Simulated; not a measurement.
# Pd2CeIn3, a composed functional: a self-consistent calculation at fixed positions

Program: an electronic-structure code (development build), plane waves with its own PAW datasets. The cell is a known structure type with other elements put in, then strained and with its atoms displaced. It was generated, and needn't be a real material.

## Input

Lengths are in Å, energies in eV and positions fractional. Keys for the starting density, mixing and convergence are left out.

```yaml
crystal:
  lattice:
    - [5.629509, 0.143575, -0.138804]
    - [-2.690415, 4.846801, 0.08738]
    - [-0.109412, 0.016364, 4.428019]
  atoms:
    - { symbol: Pd, position: [0.348197, 0.677617, 0.00583] }
    - { symbol: Pd, position: [0.675146, 0.347046, 0.992884] }
    - { symbol: Ce, position: [0.987382, 0.001132, 0.994316] }
    - { symbol: In, position: [0.482667, 0.992091, 0.489491] }
    - { symbol: In, position: [0.492012, 0.489955, 0.501791] }
    - { symbol: In, position: [0.021025, 0.509782, 0.498817] }
kpoints:
  mp_grid: { grid: [4, 4, 4], shift: [0.0, 0.5, 0.5] }
magnetization:
  spin_polarized: false
scf:
  occupations: { method: fermi_dirac, width: 0.1352 }
  lower_state_search: "off"
hamiltonian:
  pseudopotentials: { kind: paw }
  xc:
    exchange: { pbe: { weight: 1.0, kappa: 0.666, mu: 0.2129 } }
    correlation: pbe
basis:
  ecutwfc: 420
```

## Result

- Free energy: -37265.7746 eV per cell, -6210.9624 eV per atom (its zero depends on the PAW datasets)
- Energy extrapolated to zero smearing: -37265.5445 eV per cell
- Valence electrons: 87
- k-points at the start of the run: 32
- Spin: not polarised

Electrons near each atom are the smooth valence density's integral over a sphere (radii in Å: Pd 1.40, Ce 1.40, In 1.40). The spheres may overlap, only waves up to 11 Å⁻¹ are summed, and the values aren't ionic charges.

| Atom | Electrons |
|---|---|
| Pd 1 | 17.45 |
| Pd 2 | 17.38 |
| Ce 3 | 9.26 |
| In 4 | 11.74 |
| In 5 | 11.79 |
| In 6 | 11.72 |

Long-wave Fourier components of the smooth valence density, as its integral over the cell times exp(-iG·r), in electrons:

| h k l | d, Å | Re | Im |
|---|---|---|---|
| 1 0 0 | 4.989 | -18.0 | -1.22 |
| 0 1 0 | 4.914 | -17.6 | 1.63 |
| 1 -1 0 | 4.774 | -16.6 | 0.60 |
| 0 0 1 | 4.424 | 7.14 | -0.23 |
| 1 0 -1 | 3.377 | 1.60 | 3.23 |
| 1 -1 -1 | 3.323 | 0.65 | -0.42 |
| 0 1 1 | 3.303 | 1.69 | 0.06 |
| 0 1 -1 | 3.273 | -0.20 | 1.06 |
| 1 0 1 | 3.247 | -0.55 | 4.28 |
| 1 -1 1 | 3.172 | 2.06 | 1.19 |
| 1 1 0 | 2.895 | 19.4 | -2.03 |
| 2 -1 0 | 2.809 | 18.8 | 1.49 |
| 1 -2 0 | 2.769 | 18.5 | 2.54 |
| 2 0 0 | 2.494 | 12.5 | 2.16 |

This state isn't known to be the ground state.
